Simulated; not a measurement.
# Cu2F4, r2SCAN: a self-consistent calculation at fixed positions

Program: an electronic-structure code (development build), plane waves with its own PAW datasets. The cell is a known structure type with other elements put in, at an estimated volume. It was generated, and needn't be a real material.

## Input

Lengths are in Å, energies in eV and positions fractional. Keys for the starting density, mixing and convergence are left out.

```yaml
crystal:
  lattice:
    - [4.80087593, 0.0, 0.0]
    - [0.0, 4.80087593, 0.0]
    - [0.0, 0.0, 3.15586384]
  atoms:
    - { symbol: Cu, position: [0.0, 0.0, 0.0], spin: 1.0 }
    - { symbol: Cu, position: [0.5, 0.5, 0.5], spin: 1.0 }
    - { symbol: F, position: [0.304, 0.304, 0.0] }
    - { symbol: F, position: [0.696, 0.696, 0.0] }
    - { symbol: F, position: [0.804, 0.196, 0.5] }
    - { symbol: F, position: [0.196, 0.804, 0.5] }
kpoints:
  mp_grid: { grid: [4, 4, 6], shift: [0.5, 0.5, 0.0] }
magnetization:
  spin_polarized: true
scf:
  occupations: { method: gaussian, width: 0.0771 }
hamiltonian:
  pseudopotentials: { kind: paw }
  xc: r2scan
basis:
  ecutwfc: 500
```

## Result

- Free energy: -16500.3895 eV per cell, -2750.0649 eV per atom (its zero depends on the PAW datasets)
- Energy extrapolated to zero smearing: -16500.3869 eV per cell
- Valence electrons: 66
- k-points at the start of the run: 12
- Spin: collinear
- Total spin moment of the cell: about 2.0 μB

Electrons near each atom are the smooth valence density's integral over a sphere (radii in Å: Cu 1.40, F 0.96). The spheres may overlap, only waves up to 11 Å⁻¹ are summed, and the values aren't ionic charges. The spin moments are the program's own, from other spheres that don't overlap.

| Atom | Electrons | Spin moment, μB |
|---|---|---|
| Cu 1 | 18.40 | 0.77 |
| Cu 2 | 18.40 | 0.77 |
| F 3 | 6.74 | 0.12 |
| F 4 | 6.74 | 0.12 |
| F 5 | 6.74 | 0.12 |
| F 6 | 6.74 | 0.12 |

Long-wave Fourier components of the smooth valence density, as its integral over the cell times exp(-iG·r), in electrons:

| h k l | d, Å | Re | Im |
|---|---|---|---|
| 1 1 0 | 3.395 | 32.7 | 0.00 |
| 1 -1 0 | 3.395 | 32.7 | 0.00 |
| 0 1 1 | 2.637 | 20.4 | 0.00 |
| 0 1 -1 | 2.637 | 20.4 | 0.00 |
| 1 0 1 | 2.637 | 20.4 | 0.00 |
| 1 0 -1 | 2.637 | 20.4 | 0.00 |
| 0 2 0 | 2.400 | 11.1 | 0.00 |
| 2 0 0 | 2.400 | 11.1 | 0.00 |
| 1 1 1 | 2.311 | -16.3 | 0.00 |
| 1 1 -1 | 2.311 | -16.3 | 0.00 |
| 1 -1 1 | 2.311 | 16.3 | 0.00 |
| 1 -1 -1 | 2.311 | 16.3 | 0.00 |
| 1 2 0 | 2.147 | 10.1 | 0.00 |
| 1 -2 0 | 2.147 | -10.1 | 0.00 |

This state isn't known to be the ground state.
